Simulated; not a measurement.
# C4O8, r2SCAN: a self-consistent calculation at fixed positions

Program: an electronic-structure code (development build), plane waves with its own PAW datasets. The cell is strained, with displaced atoms. It was generated, and needn't be a real material.

## Input

Lengths are in Å, energies in eV and positions fractional. Keys for the starting density, mixing and convergence are left out.

```yaml
crystal:
  lattice:
    - [5.77670548, 0.00414183, 0.00314392]
    - [0.00414183, 5.78373087, -0.00148558]
    - [0.00314392, -0.00148558, 5.77727998]
  atoms:
    - { symbol: C, position: [0.01172449, 0.00286244, 0.00416578] }
    - { symbol: C, position: [0.49615334, 0.01521759, 0.5015025] }
    - { symbol: C, position: [0.50723148, 0.50780098, 0.00013983] }
    - { symbol: C, position: [0.02438918, 0.50049632, 0.50318779] }
    - { symbol: O, position: [0.10572278, 0.09788811, 0.120506] }
    - { symbol: O, position: [0.37767604, 0.88685303, 0.60495773] }
    - { symbol: O, position: [0.61220482, 0.39699532, 0.8792247] }
    - { symbol: O, position: [0.8901603, 0.60456851, 0.39863292] }
    - { symbol: O, position: [0.90227285, 0.89651761, 0.88970041] }
    - { symbol: O, position: [0.61499881, 0.11143657, 0.37688714] }
    - { symbol: O, position: [0.38708682, 0.61669898, 0.10737177] }
    - { symbol: O, position: [0.10651498, 0.41290777, 0.61422745] }
kpoints:
  mp_grid: { grid: [3, 3, 3], shift: [0.0, 0.0, 0.0] }
magnetization:
  spin_polarized: false
scf:
  occupations: { method: tetrahedron }
  lower_state_search: "off"
hamiltonian:
  pseudopotentials: { kind: paw }
  xc: r2scan
basis:
  ecutwfc: 500
```

## Result

- Free energy: -5544.8105 eV per cell, -462.0675 eV per atom (its zero depends on the PAW datasets)
- Valence electrons: 64
- k-points at the start of the run: 14
- Spin: not polarised

Electrons near each atom are the smooth valence density's integral over a sphere (radii in Å: C 1.06, O 0.95). The spheres may overlap, only waves up to 11 Å⁻¹ are summed, and the values aren't ionic charges.

| Atom | Electrons |
|---|---|
| C 1 | 7.16 |
| C 2 | 6.06 |
| C 3 | 6.43 |
| C 4 | 7.38 |
| O 5 | 6.34 |
| O 6 | 6.00 |
| O 7 | 6.11 |
| O 8 | 6.09 |
| O 9 | 6.18 |
| O 10 | 6.06 |
| O 11 | 6.11 |
| O 12 | 6.52 |

Long-wave Fourier components of the smooth valence density, as its integral over the cell times exp(-iG·r), in electrons:

| h k l | d, Å | Re | Im |
|---|---|---|---|
| 0 1 0 | 5.784 | -0.31 | 1.01 |
| 0 0 1 | 5.777 | -0.34 | -0.07 |
| 1 0 0 | 5.777 | 0.99 | -0.87 |
| 1 1 0 | 4.090 | 1.80 | 0.10 |
| 0 1 -1 | 4.088 | 1.50 | 1.73 |
| 1 0 1 | 4.087 | -0.11 | 0.58 |
| 0 1 1 | 4.086 | 0.56 | -1.41 |
| 1 -1 0 | 4.084 | -1.05 | -0.91 |
| 1 0 -1 | 4.083 | -0.42 | -0.02 |
| 1 1 1 | 3.339 | 26.0 | -0.79 |
| 1 1 -1 | 3.338 | 26.5 | -1.03 |
| 1 -1 1 | 3.337 | 26.9 | 0.38 |
| 1 -1 -1 | 3.333 | 25.7 | 0.41 |
| 0 2 0 | 2.892 | 16.5 | -0.97 |

This state isn't known to be the ground state.
